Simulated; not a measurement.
# Sc3Ru3N2CLi2, r2SCAN: a self-consistent calculation at fixed positions

Program: an electronic-structure code (development build), plane waves with its own PAW datasets. The cell is a stack of two films. It was generated, and needn't be a real material.

## Input

Lengths are in Å, energies in eV and positions fractional. Keys for the starting density, mixing and convergence are left out.

```yaml
crystal:
  lattice:
    - [3.299788, 0.006154, -0.019056]
    - [0.006154, 3.47761, -0.097077]
    - [-0.077317, -0.393876, 13.553025]
  atoms:
    - { symbol: Sc, position: [0.99174, 0.41521, 0.149573] }
    - { symbol: Sc, position: [0.011248, 0.390291, 0.349284] }
    - { symbol: Sc, position: [0.015121, 0.415929, 0.552771] }
    - { symbol: Ru, position: [0.536422, 0.898295, 0.052536] }
    - { symbol: Ru, position: [0.473054, 0.928869, 0.242877] }
    - { symbol: Ru, position: [0.469773, 0.9254, 0.45283] }
    - { symbol: "N", position: [0.838207, 0.952266, 0.918736] }
    - { symbol: "N", position: [0.38024, 0.413291, 0.760849] }
    - { symbol: C, position: [0.343937, 0.454092, 0.669314] }
    - { symbol: Li, position: [0.346239, 0.924583, 0.836621] }
    - { symbol: Li, position: [0.845212, 0.41579, 0.833226] }
kpoints:
  mp_grid: { grid: [6, 5, 2], shift: [0.5, 0.0, 0.0] }
magnetization:
  spin_polarized: false
scf:
  occupations: { method: gaussian, width: 0.0761 }
  lower_state_search: "off"
hamiltonian:
  pseudopotentials: { kind: paw }
  xc: r2scan
basis:
  ecutwfc: 500
```

## Result

- Free energy: -25524.9787 eV per cell, -2320.4526 eV per atom (its zero depends on the PAW datasets)
- Energy extrapolated to zero smearing: -25524.9649 eV per cell
- Valence electrons: 101
- k-points at the start of the run: 30
- Spin: not polarised

Electrons near each atom are the smooth valence density's integral over a sphere (radii in Å: Sc 1.40, Ru 1.40, N 1.02, C 1.06, Li 1.40). The spheres may overlap, only waves up to 11 Å⁻¹ are summed, and the values aren't ionic charges.

| Atom | Electrons |
|---|---|
| Sc 1 | 9.96 |
| Sc 2 | 9.92 |
| Sc 3 | 10.09 |
| Ru 4 | 15.06 |
| Ru 5 | 15.38 |
| Ru 6 | 15.27 |
| N 7 | 4.65 |
| N 8 | 5.28 |
| C 9 | 4.41 |
| Li 10 | 3.67 |
| Li 11 | 3.75 |

Long-wave Fourier components of the smooth valence density, as its integral over the cell times exp(-iG·r), in electrons:

| h k l | d, Å | Re | Im |
|---|---|---|---|
| 0 0 1 | 13.536 | -3.76 | -23.2 |
| 0 0 2 | 6.768 | 4.07 | -1.73 |
| 0 0 3 | 4.512 | -9.68 | -5.71 |
| 0 1 0 | 3.473 | 8.54 | 2.68 |
| 0 1 -1 | 3.411 | 3.94 | 18.2 |
| 0 0 4 | 3.384 | 6.01 | -4.15 |
| 0 1 1 | 3.319 | 13.5 | -4.91 |
| 1 0 0 | 3.300 | -12.6 | -3.74 |
| 1 0 -1 | 3.214 | -5.62 | 3.95 |
| 1 0 1 | 3.197 | -2.98 | 13.4 |
| 0 1 -2 | 3.164 | 10.5 | -1.26 |
| 0 1 2 | 3.021 | 8.35 | 14.0 |
| 1 0 -2 | 2.979 | 0.58 | 6.38 |
| 1 0 2 | 2.953 | -1.82 | 5.77 |

This state isn't known to be the ground state.
